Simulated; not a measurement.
# Gd3Ag3Ge3, a composed functional: a self-consistent calculation at fixed positions

Program: an electronic-structure code (development build), plane waves with its own PAW datasets. The cell is a slab in vacuum. It was generated, and needn't be a real material.

## Input

Lengths are in Å, energies in eV and positions fractional. Keys for the starting density, mixing and convergence are left out.

```yaml
crystal:
  lattice:
    - [4.286594, 0.0, 0.0]
    - [-0.113613, 7.224452, 0.0]
    - [0.0, 0.0, 18.52402]
  atoms:
    - { symbol: Gd, position: [0.967282, 0.072616, 0.230075] }
    - { symbol: Gd, position: [0.009931, 0.465655, 0.105971] }
    - { symbol: Gd, position: [0.974992, 0.928513, 0.030349] }
    - { symbol: Ag, position: [0.524544, 0.433867, 0.241531] }
    - { symbol: Ag, position: [0.516923, 0.797092, 0.338499] }
    - { symbol: Ag, position: [0.4758, 0.784077, 0.153386] }
    - { symbol: Ge, position: [0.540558, 0.652017, 0.021119] }
    - { symbol: Ge, position: [0.419667, 0.120257, 0.118154] }
    - { symbol: Ge, position: [0.953407, 0.687675, 0.230292] }
kpoints:
  mp_grid: { grid: [4, 3, 1], shift: [0.0, 0.0, 0.0] }
magnetization:
  spin_polarized: false
scf:
  occupations: { method: fermi_dirac, width: 0.0633 }
  lower_state_search: "off"
hamiltonian:
  pseudopotentials: { kind: paw }
  xc:
    exchange: { pbe: { weight: 1.0, kappa: 0.665, mu: 0.1402 } }
    correlation: lda
basis:
  ecutwfc: 420
```

## Result

- Free energy: -63513.5539 eV per cell, -7057.0615 eV per atom (its zero depends on the PAW datasets)
- Energy extrapolated to zero smearing: -63513.1410 eV per cell
- Valence electrons: 153
- k-points at the start of the run: 7
- Spin: not polarised

Electrons near each atom are the smooth valence density's integral over a sphere (radii in Å: Gd 1.40, Ag 1.40, Ge 1.40). The spheres may overlap, only waves up to 11 Å⁻¹ are summed, and the values aren't ionic charges.

| Atom | Electrons |
|---|---|
| Gd 1 | 15.86 |
| Gd 2 | 15.89 |
| Gd 3 | 15.90 |
| Ag 4 | 18.05 |
| Ag 5 | 17.89 |
| Ag 6 | 18.30 |
| Ge 7 | 12.97 |
| Ge 8 | 13.05 |
| Ge 9 | 13.01 |

Long-wave Fourier components of the smooth valence density, as its integral over the cell times exp(-iG·r), in electrons:

| h k l | d, Å | Re | Im |
|---|---|---|---|
| 0 0 1 | 18.524 | 60.9 | -107 |
| 0 0 2 | 9.262 | -27.9 | -49.5 |
| 0 1 0 | 7.224 | 2.75 | 37.2 |
| 0 1 1 | 6.731 | 21.6 | 9.97 |
| 0 1 -1 | 6.731 | -19.6 | 8.42 |
| 0 0 3 | 6.175 | -2.09 | -0.40 |
| 0 1 2 | 5.697 | 0.99 | 5.98 |
| 0 1 -2 | 5.697 | 11.5 | 1.23 |
| 0 1 3 | 4.694 | 10.2 | 12.9 |
| 0 1 -3 | 4.694 | 0.23 | 26.8 |
| 0 0 4 | 4.631 | 12.6 | -10.7 |
| 1 0 0 | 4.286 | -16.4 | 6.31 |
| 1 0 1 | 4.176 | 10.5 | 13.0 |
| 1 0 -1 | 4.176 | 1.94 | -15.3 |

This state isn't known to be the ground state.
